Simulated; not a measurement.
# Tm4H8, r2SCAN: a self-consistent calculation at fixed positions

Program: an electronic-structure code (development build), plane waves with its own PAW datasets. The cell is a slab in vacuum. It was generated, and needn't be a real material.

## Input

Lengths are in Å, energies in eV and positions fractional. Keys for the starting density, mixing and convergence are left out.

```yaml
crystal:
  lattice:
    - [3.503928, 0.0, 0.0]
    - [0.011828, 3.521603, 0.0]
    - [0.0, 0.0, 25.75180767]
  atoms:
    - { symbol: Tm, position: [0.88309, 0.887439, 0.33007392] }
    - { symbol: Tm, position: [0.377186, 0.353031, 0.42156742] }
    - { symbol: Tm, position: [0.860216, 0.880815, 0.52330702] }
    - { symbol: Tm, position: [0.357733, 0.340979, 0.61671009] }
    - { symbol: H, position: [0.386247, 0.857025, 0.37865215] }
    - { symbol: H, position: [0.847025, 0.370809, 0.47328615] }
    - { symbol: H, position: [0.373326, 0.875388, 0.56790906] }
    - { symbol: H, position: [0.874686, 0.380787, 0.66992608] }
    - { symbol: H, position: [0.883431, 0.389988, 0.37999064] }
    - { symbol: H, position: [0.386354, 0.867628, 0.47863242] }
    - { symbol: H, position: [0.862613, 0.375971, 0.56881561] }
    - { symbol: H, position: [0.362182, 0.851598, 0.66834431] }
kpoints:
  mp_grid: { grid: [5, 5, 1], shift: [0.5, 0.5, 0.0] }
magnetization:
  spin_polarized: false
scf:
  occupations: { method: fermi_dirac }
  lower_state_search: standard
hamiltonian:
  pseudopotentials: { kind: paw }
  xc: r2scan
efield:
  axis: 3
  dipole_correction: true
basis:
  ecutwfc: 500
```

## Result

- Free energy: -51819.5789 eV per cell, -4318.2982 eV per atom (its zero depends on the PAW datasets)
- Energy extrapolated to zero smearing: -51819.0143 eV per cell
- Valence electrons: 100
- k-points at the start of the run: 13
- Spin: not polarised

Electrons near each atom are the smooth valence density's integral over a sphere (radii in Å: Tm 1.40, H 0.66). The spheres may overlap, only waves up to 11 Å⁻¹ are summed, and the values aren't ionic charges.

| Atom | Electrons |
|---|---|
| Tm 1 | 20.92 |
| Tm 2 | 21.05 |
| Tm 3 | 21.06 |
| Tm 4 | 20.92 |
| H 5 | 0.75 |
| H 6 | 0.72 |
| H 7 | 0.75 |
| H 8 | 0.60 |
| H 9 | 0.75 |
| H 10 | 0.73 |
| H 11 | 0.75 |
| H 12 | 0.61 |

Long-wave Fourier components of the smooth valence density, as its integral over the cell times exp(-iG·r), in electrons:

| h k l | d, Å | Re | Im |
|---|---|---|---|
| 0 0 1 | 25.752 | -76.9 | -11.3 |
| 0 0 2 | 12.876 | 26.3 | 8.28 |
| 0 0 3 | 8.584 | 13.7 | 5.75 |
| 0 0 4 | 6.438 | -21.4 | -14.2 |
| 0 0 5 | 5.150 | 6.26 | 6.90 |
| 0 0 6 | 4.292 | 7.53 | 7.44 |
| 0 0 7 | 3.679 | -6.98 | -10.3 |
| 0 1 0 | 3.522 | 5.67 | -5.08 |
| 1 0 0 | 3.504 | 0.41 | -0.52 |
| 0 1 1 | 3.489 | 8.47 | -5.06 |
| 0 1 -1 | 3.489 | -13.6 | 16.4 |
| 1 0 1 | 3.472 | 13.3 | -8.97 |
| 1 0 -1 | 3.472 | -9.25 | 12.4 |
| 0 1 2 | 3.397 | -10.2 | 3.96 |

This state isn't known to be the ground state.
